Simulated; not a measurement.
# CuSr2O3, a composed functional: a self-consistent calculation at fixed positions

Program: an electronic-structure code (development build), plane waves with its own PAW datasets. The cell is a known structure type with other elements put in, at an estimated volume. It was generated, and needn't be a real material.

## Input

Lengths are in Å, energies in eV and positions fractional. Keys for the starting density, mixing and convergence are left out.

```yaml
crystal:
  lattice:
    - [0.0, 3.921508, 0.0]
    - [3.480336, 0.0, 0.0]
    - [1.740168, 1.960754, -6.322843]
  atoms:
    - { symbol: Cu, position: [0.5, 0.0, 0.0], spin: 1.0 }
    - { symbol: Sr, position: [0.14752, 0.64752, 0.70496] }
    - { symbol: Sr, position: [0.85248, 0.35248, 0.29504] }
    - { symbol: O, position: [0.34021, 0.84021, 0.31958] }
    - { symbol: O, position: [0.65979, 0.15979, 0.68042] }
    - { symbol: O, position: [0.0, 0.0, 0.0] }
kpoints:
  mp_grid: { grid: [5, 5, 3], shift: [0, 0, 0] }
magnetization:
  spin_polarized: true
scf:
  occupations: { method: fermi_dirac }
hamiltonian:
  pseudopotentials: { kind: paw }
  xc: { exchange: pbe, correlation: pbe, exx: { coeff: 0.269 } }
basis:
  ecutwfc: 420
```

## Result

- Free energy: -15424.6841 eV per cell, -2570.7807 eV per atom (its zero depends on the PAW datasets)
- Energy extrapolated to zero smearing: -15424.6841 eV per cell
- Valence electrons: 57
- k-points at the start of the run: 38
- Spin: collinear
- Total spin moment of the cell: about 1.0 μB

Electrons near each atom are the smooth valence density's integral over a sphere (radii in Å: Cu 1.40, Sr 1.40, O 0.95). The spheres may overlap, only waves up to 11 Å⁻¹ are summed, and the values aren't ionic charges. The spin moments are the program's own, from other spheres that don't overlap.

| Atom | Electrons | Spin moment, μB |
|---|---|---|
| Cu 1 | 18.86 | 0.70 |
| Sr 2 | 8.14 | 0.00 |
| Sr 3 | 8.14 | 0.00 |
| O 4 | 5.68 | 0.10 |
| O 5 | 5.68 | 0.10 |
| O 6 | 5.73 | 0.12 |

Long-wave Fourier components of the smooth valence density, as its integral over the cell times exp(-iG·r), in electrons:

| h k l | d, Å | Re | Im |
|---|---|---|---|
| 0 0 1 | 6.323 | 13.9 | 0.00 |
| 1 0 0 | 3.745 | -8.99 | 0.00 |
| 1 0 1 | 3.745 | -8.99 | 0.00 |
| 0 1 0 | 3.356 | 19.0 | 0.00 |
| 0 1 1 | 3.356 | 19.0 | 0.00 |
| 0 0 2 | 3.161 | 4.86 | 0.00 |
| 1 0 2 | 2.871 | -9.08 | 0.00 |
| 1 0 -1 | 2.871 | -9.08 | 0.00 |
| 0 1 2 | 2.684 | 17.1 | 0.00 |
| 0 1 -1 | 2.684 | 17.1 | 0.00 |
| 1 1 1 | 2.603 | -25.4 | 0.00 |
| 1 -1 0 | 2.603 | -25.4 | 0.00 |
| 1 1 0 | 2.407 | -3.94 | 0.00 |
| 1 1 2 | 2.407 | -3.94 | 0.00 |

This state isn't known to be the ground state.
